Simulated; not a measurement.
# CoZn11F24, PBE: a self-consistent calculation at fixed positions

Program: an electronic-structure code (development build), plane waves with its own PAW datasets. The cell is a crystal's, with a point defect. It was generated, and needn't be a real material.

## Input

Lengths are in Å, energies in eV and positions fractional. Keys for the starting density, mixing and convergence are left out.

```yaml
crystal:
  lattice:
    - [4.75744807, 4.75744807, 0.0]
    - [-4.75744807, 4.75744807, 0.0]
    - [0.0, 0.0, 9.41974718]
  atoms:
    - { symbol: Co, position: [0.0, 0.0, 0.0] }
    - { symbol: Zn, position: [0.0, 0.0, 0.333333333] }
    - { symbol: Zn, position: [0.0, 0.0, 0.666666667] }
    - { symbol: Zn, position: [0.5, 0.5, 0.0] }
    - { symbol: Zn, position: [0.5, 0.5, 0.333333333] }
    - { symbol: Zn, position: [0.5, 0.5, 0.666666667] }
    - { symbol: Zn, position: [0.5, 0.0, 0.166666667] }
    - { symbol: Zn, position: [0.5, 0.0, 0.5] }
    - { symbol: Zn, position: [0.5, 0.0, 0.833333333] }
    - { symbol: Zn, position: [0.0, 0.5, 0.166666667] }
    - { symbol: Zn, position: [0.0, 0.5, 0.5] }
    - { symbol: Zn, position: [0.0, 0.5, 0.833333333] }
    - { symbol: F, position: [0.308847334, 0.0, 0.0] }
    - { symbol: F, position: [0.304, 0.0, 0.333333333] }
    - { symbol: F, position: [0.304, 0.0, 0.666666667] }
    - { symbol: F, position: [0.804, 0.5, 0.0] }
    - { symbol: F, position: [0.804, 0.5, 0.333333333] }
    - { symbol: F, position: [0.804, 0.5, 0.666666667] }
    - { symbol: F, position: [0.691152666, 0.0, 0.0] }
    - { symbol: F, position: [0.696, 0.0, 0.333333333] }
    - { symbol: F, position: [0.696, 0.0, 0.666666667] }
    - { symbol: F, position: [0.196, 0.5, 0.0] }
    - { symbol: F, position: [0.196, 0.5, 0.333333333] }
    - { symbol: F, position: [0.196, 0.5, 0.666666667] }
    - { symbol: F, position: [0.5, 0.696, 0.166666667] }
    - { symbol: F, position: [0.5, 0.696, 0.5] }
    - { symbol: F, position: [0.5, 0.696, 0.833333333] }
    - { symbol: F, position: [0.0, 0.199117674, 0.16931775] }
    - { symbol: F, position: [0.0, 0.196, 0.5] }
    - { symbol: F, position: [0.0, 0.199117674, 0.83068225] }
    - { symbol: F, position: [0.5, 0.304, 0.166666667] }
    - { symbol: F, position: [0.5, 0.304, 0.5] }
    - { symbol: F, position: [0.5, 0.304, 0.833333333] }
    - { symbol: F, position: [0.0, 0.800882326, 0.16931775] }
    - { symbol: F, position: [0.0, 0.804, 0.5] }
    - { symbol: F, position: [0.0, 0.800882326, 0.83068225] }
kpoints:
  mp_grid: { grid: [3, 3, 2], shift: [0.5, 0.5, 0.0] }
magnetization:
  spin_polarized: true
  initial_magnetization: 5.0
scf:
  occupations: { method: gaussian, width: 0.017 }
hamiltonian:
  pseudopotentials: { kind: paw }
  xc: pbe
basis:
  ecutwfc: 420
total_charge: 2
```

## Result

- Free energy: -61058.0100 eV per cell, -1696.0558 eV per atom (its zero depends on the PAW datasets)
- Energy extrapolated to zero smearing: -61058.0084 eV per cell
- Valence electrons: 315
- k-points at the start of the run: 8
- Spin: collinear

Electrons near each atom are the smooth valence density's integral over a sphere (radii in Å: Co 1.39, Zn 1.40, F 0.96). The spheres may overlap, only waves up to 11 Å⁻¹ are summed, and the values aren't ionic charges. The spin moments are the program's own, from other spheres that don't overlap.

| Atom | Electrons | Spin moment, μB |
|---|---|---|
| Co 1 | 16.03 | -2.97 |
| Zn 2 | 11.45 | -0.04 |
| Zn 3 | 11.45 | -0.04 |
| Zn 4 | 11.44 | -0.04 |
| Zn 5 | 11.43 | -0.06 |
| Zn 6 | 11.43 | -0.06 |
| Zn 7 | 11.48 | -0.04 |
| Zn 8 | 11.43 | -0.06 |
| Zn 9 | 11.48 | -0.04 |
| Zn 10 | 11.48 | -0.04 |
| Zn 11 | 11.43 | -0.06 |
| Zn 12 | 11.48 | -0.04 |
| F 13 | 6.70 | -0.12 |
| F 14 | 6.71 | -0.04 |
| F 15 | 6.71 | -0.04 |
| F 16 | 6.72 | -0.03 |
| F 17 | 6.71 | -0.05 |
| F 18 | 6.71 | -0.05 |
| F 19 | 6.70 | -0.12 |
| F 20 | 6.71 | -0.04 |
| F 21 | 6.71 | -0.04 |
| F 22 | 6.72 | -0.03 |
| F 23 | 6.71 | -0.05 |
| F 24 | 6.71 | -0.05 |
| F 25 | 6.71 | -0.03 |
| F 26 | 6.71 | -0.05 |
| F 27 | 6.71 | -0.03 |
| F 28 | 6.70 | -0.11 |
| F 29 | 6.71 | -0.04 |
| F 30 | 6.70 | -0.11 |
| F 31 | 6.71 | -0.03 |
| F 32 | 6.71 | -0.05 |
| F 33 | 6.71 | -0.03 |
| F 34 | 6.70 | -0.11 |
| F 35 | 6.71 | -0.04 |
| F 36 | 6.70 | -0.11 |

Long-wave Fourier components of the smooth valence density, as its integral over the cell times exp(-iG·r), in electrons:

| h k l | d, Å | Re | Im |
|---|---|---|---|
| 0 0 1 | 9.420 | 4.32 | 0.00 |
| 0 1 0 | 6.728 | 4.07 | 0.00 |
| 1 0 0 | 6.728 | 4.23 | 0.00 |
| 0 1 1 | 5.475 | 4.06 | 0.00 |
| 0 1 -1 | 5.475 | 4.06 | 0.00 |
| 1 0 1 | 5.475 | 3.77 | 0.00 |
| 1 0 -1 | 5.475 | 3.77 | 0.00 |
| 1 1 0 | 4.757 | 3.61 | 0.00 |
| 1 -1 0 | 4.757 | 3.61 | 0.00 |
| 0 0 2 | 4.710 | 3.66 | 0.00 |
| 1 1 1 | 4.247 | 3.64 | 0.00 |
| 1 1 -1 | 4.247 | 3.64 | 0.00 |
| 1 -1 1 | 4.247 | 3.64 | 0.00 |
| 1 -1 -1 | 4.247 | 3.64 | 0.00 |

This state isn't known to be the ground state.
